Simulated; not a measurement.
# P8Be6, PBE: a self-consistent calculation at fixed positions

Program: an electronic-structure code (development build), plane waves with its own PAW datasets. The cell is a known structure type with other elements put in, at an estimated volume. It was generated, and needn't be a real material.

## Input

Lengths are in Å, energies in eV and positions fractional. Keys for the starting density, mixing and convergence are left out.

```yaml
crystal:
  lattice:
    - [-5.970496, 0.0, 2.472463]
    - [0.0, 0.0, 4.944927]
    - [0.0, 7.331356, 2.472463]
  atoms:
    - { symbol: P, position: [0.3066, 0.4442, 0.8478] }
    - { symbol: P, position: [0.6934, 0.5986, 0.1522] }
    - { symbol: P, position: [0.1934, 0.0008, 0.3478] }
    - { symbol: P, position: [0.8066, 0.542, 0.6522] }
    - { symbol: P, position: [0.8436, 0.8223, 0.0048] }
    - { symbol: P, position: [0.1564, 0.6707, 0.9952] }
    - { symbol: P, position: [0.6564, 0.9159, 0.5048] }
    - { symbol: P, position: [0.3436, 0.0771, 0.4952] }
    - { symbol: Be, position: [0.50936, 0.16984, 0.16252] }
    - { symbol: Be, position: [0.49064, 0.84172, 0.83748] }
    - { symbol: Be, position: [0.99064, 0.9292, 0.66252] }
    - { symbol: Be, position: [0.00936, 0.58236, 0.33748] }
    - { symbol: Be, position: [0.0, 0.25, 0.0] }
    - { symbol: Be, position: [0.5, 0.5, 0.5] }
kpoints:
  mp_grid: { grid: [3, 4, 3], shift: [0.5, 0.5, 0.5] }
magnetization:
  spin_polarized: false
scf:
  occupations: { method: gaussian, width: 0.0175 }
  lower_state_search: "off"
hamiltonian:
  pseudopotentials: { kind: paw }
  xc: pbe
basis:
  ecutwfc: 420
```

## Result

- Free energy: -6583.8295 eV per cell, -470.2735 eV per atom (its zero depends on the PAW datasets)
- Energy extrapolated to zero smearing: -6583.8286 eV per cell
- Valence electrons: 52
- k-points at the start of the run: 18
- Spin: not polarised

Electrons near each atom are the smooth valence density's integral over a sphere (radii in Å: P 1.39, Be 1.31). The spheres may overlap, only waves up to 11 Å⁻¹ are summed, and the values aren't ionic charges.

| Atom | Electrons |
|---|---|
| P 1 | 5.05 |
| P 2 | 5.06 |
| P 3 | 5.05 |
| P 4 | 5.05 |
| P 5 | 5.76 |
| P 6 | 5.76 |
| P 7 | 5.77 |
| P 8 | 5.77 |
| Be 9 | 1.38 |
| Be 10 | 1.39 |
| Be 11 | 1.39 |
| Be 12 | 1.39 |
| Be 13 | 1.41 |
| Be 14 | 1.41 |

Long-wave Fourier components of the smooth valence density, as its integral over the cell times exp(-iG·r), in electrons:

| h k l | d, Å | Re | Im |
|---|---|---|---|
| 1 0 1 | 4.630 | 4.53 | 0.00 |
| 1 0 -1 | 4.630 | 4.53 | 0.00 |
| 0 1 0 | 4.362 | 0.05 | 7.01 |
| 0 1 1 | 4.362 | -7.00 | 0.05 |
| 1 1 0 | 4.362 | -7.00 | 0.04 |
| 1 1 1 | 4.362 | 0.04 | 7.00 |
| 0 0 2 | 3.666 | 6.90 | 0.01 |
| 0 1 -1 | 3.338 | -5.56 | 5.83 |
| 0 1 2 | 3.338 | 5.83 | 5.55 |
| 1 1 2 | 3.338 | -5.55 | 5.84 |
| 1 1 -1 | 3.338 | 5.83 | 5.55 |
| 1 0 2 | 3.124 | 7.31 | 0.00 |
| 1 0 -2 | 3.124 | -7.31 | 0.00 |
| 2 1 0 | 3.034 | 3.46 | -2.69 |

This state isn't known to be the ground state.
